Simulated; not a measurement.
# PbTiO3, r2SCAN +U: a self-consistent calculation at fixed positions

Program: an electronic-structure code (development build), plane waves with its own PAW datasets. The cell is strained, with displaced atoms. It was generated, and needn't be a real material.

## Input

Lengths are in Å, energies in eV and positions fractional. Keys for the starting density, mixing and convergence are left out.

```yaml
crystal:
  lattice:
    - [3.98973, -0.036327, 0.022954]
    - [-0.036327, 4.011343, 0.123995]
    - [0.022954, 0.123995, 4.110551]
  atoms:
    - { symbol: Pb, position: [0.994756, 0.047821, 0.997066] }
    - { symbol: Ti, position: [0.503174, 0.466669, 0.450288] }
    - { symbol: O, position: [0.989178, 0.446078, 0.542305] }
    - { symbol: O, position: [0.497862, 0.987523, 0.473893] }
    - { symbol: O, position: [0.531403, 0.514268, 0.00708] }
kpoints:
  mp_grid: { grid: [5, 5, 5], shift: [0.0, 0.5, 0.0] }
magnetization:
  spin_polarized: true
scf:
  occupations: { method: fermi_dirac }
hamiltonian:
  pseudopotentials: { kind: paw }
  xc: r2scan
  hubbard:
    projectors: all-electron-ortho-atomic
    sites: [{ species: Ti, l: d, u_eff: 6.61 }]
    double_counting: amf
basis:
  ecutwfc: 500
```

## Result

- Free energy: -16135.4178 eV per cell, -3227.0836 eV per atom (its zero depends on the PAW datasets)
- Energy extrapolated to zero smearing: -16135.4178 eV per cell
- Valence electrons: 44
- k-points at the start of the run: 63
- Spin: collinear, with every site's spin moment under 0.01 μB

Electrons near each atom are the smooth valence density's integral over a sphere (radii in Å: Pb 1.40, Ti 1.40, O 0.95). The spheres may overlap, only waves up to 11 Å⁻¹ are summed, and the values aren't ionic charges.

| Atom | Electrons |
|---|---|
| Pb 1 | 11.78 |
| Ti 2 | 11.69 |
| O 3 | 5.70 |
| O 4 | 5.70 |
| O 5 | 5.70 |

Eigenvalues of the Hubbard occupation matrices (spin up; spin down):

- Ti 2 3d: 0.15 0.18 0.18 0.29 0.31; 0.15 0.18 0.18 0.29 0.31

Long-wave Fourier components of the smooth valence density, as the integral over the cell of the density times exp(-iG·r), in electrons:

| h k l | d, Å | Re | Im |
|---|---|---|---|
| 0 0 1 | 4.104 | -3.72 | -2.25 |
| 0 1 0 | 4.005 | -4.23 | -5.40 |
| 1 0 0 | 3.989 | -4.24 | 1.78 |
| 0 1 1 | 2.958 | 8.80 | 1.37 |
| 1 0 1 | 2.878 | 9.46 | 5.06 |
| 1 -1 0 | 2.853 | 9.10 | 1.68 |
| 1 0 -1 | 2.843 | 9.35 | -3.60 |
| 1 1 0 | 2.800 | 9.18 | -3.87 |
| 0 1 -1 | 2.783 | 8.18 | 0.20 |
| 1 -1 -1 | 2.382 | 11.6 | 3.70 |
| 1 1 1 | 2.371 | 11.3 | -3.97 |
| 1 -1 1 | 2.305 | 9.80 | -0.70 |
| 1 1 -1 | 2.260 | 9.34 | 0.34 |
| 0 0 2 | 2.052 | 17.3 | 2.13 |

This state isn't known to be the ground state.
